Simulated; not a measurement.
# Ir3BTm, PBE: a self-consistent calculation at fixed positions

Program: an electronic-structure code (development build), plane waves with its own PAW datasets. The cell is a known structure type with other elements put in, then strained and with its atoms displaced. It was generated, and needn't be a real material.

## Input

Lengths are in Å, energies in eV and positions fractional. Keys for the starting density, mixing and convergence are left out.

```yaml
crystal:
  lattice:
    - [4.238728, -0.051277, -0.005855]
    - [-0.051277, 4.225055, -0.057345]
    - [-0.005855, -0.057345, 4.096287]
  atoms:
    - { symbol: Ir, position: [0.996658, 0.479033, 0.506016] }
    - { symbol: Ir, position: [0.498387, 0.012419, 0.472194] }
    - { symbol: Ir, position: [0.480057, 0.517123, 0.98674] }
    - { symbol: B, position: [0.489167, 0.472331, 0.48202] }
    - { symbol: Tm, position: [0.987208, 0.994459, 0.047383] }
kpoints:
  mp_grid: { grid: [4, 4, 5], shift: [0.0, 0.5, 0.0] }
magnetization:
  spin_polarized: false
scf:
  occupations: { method: fermi_dirac }
  lower_state_search: "off"
hamiltonian:
  pseudopotentials: { kind: paw }
  xc: pbe
basis:
  ecutwfc: 420
```

## Result

- Free energy: -48874.8874 eV per cell, -9774.9775 eV per atom (its zero depends on the PAW datasets)
- Energy extrapolated to zero smearing: -48874.6353 eV per cell
- Valence electrons: 77
- k-points at the start of the run: 40
- Spin: not polarised

Electrons near each atom are the smooth valence density's integral over a sphere (radii in Å: Ir 1.40, B 1.15, Tm 1.40). The spheres may overlap, only waves up to 11 Å⁻¹ are summed, and the values aren't ionic charges.

| Atom | Electrons |
|---|---|
| Ir 1 | 16.13 |
| Ir 2 | 16.22 |
| Ir 3 | 16.21 |
| B 4 | 3.83 |
| Tm 5 | 21.16 |

Long-wave Fourier components of the smooth valence density, as its integral over the cell times exp(-iG·r), in electrons:

| h k l | d, Å | Re | Im |
|---|---|---|---|
| 1 0 0 | 4.238 | 3.78 | -0.11 |
| 0 1 0 | 4.223 | 3.92 | -1.03 |
| 0 0 1 | 4.095 | 3.18 | -6.29 |
| 1 -1 0 | 3.028 | 6.96 | 3.09 |
| 0 1 -1 | 2.981 | 6.63 | 11.3 |
| 1 1 0 | 2.956 | 7.09 | 1.51 |
| 1 0 -1 | 2.950 | 5.90 | 3.12 |
| 1 0 1 | 2.940 | 6.77 | -3.19 |
| 0 1 1 | 2.900 | 6.50 | -3.40 |
| 1 -1 1 | 2.455 | 35.2 | -0.08 |
| 1 1 -1 | 2.422 | 34.3 | 4.39 |
| 1 -1 -1 | 2.415 | 34.8 | 4.72 |
| 1 1 1 | 2.372 | 34.7 | -0.37 |
| 2 0 0 | 2.119 | 31.3 | 3.98 |

This state isn't known to be the ground state.
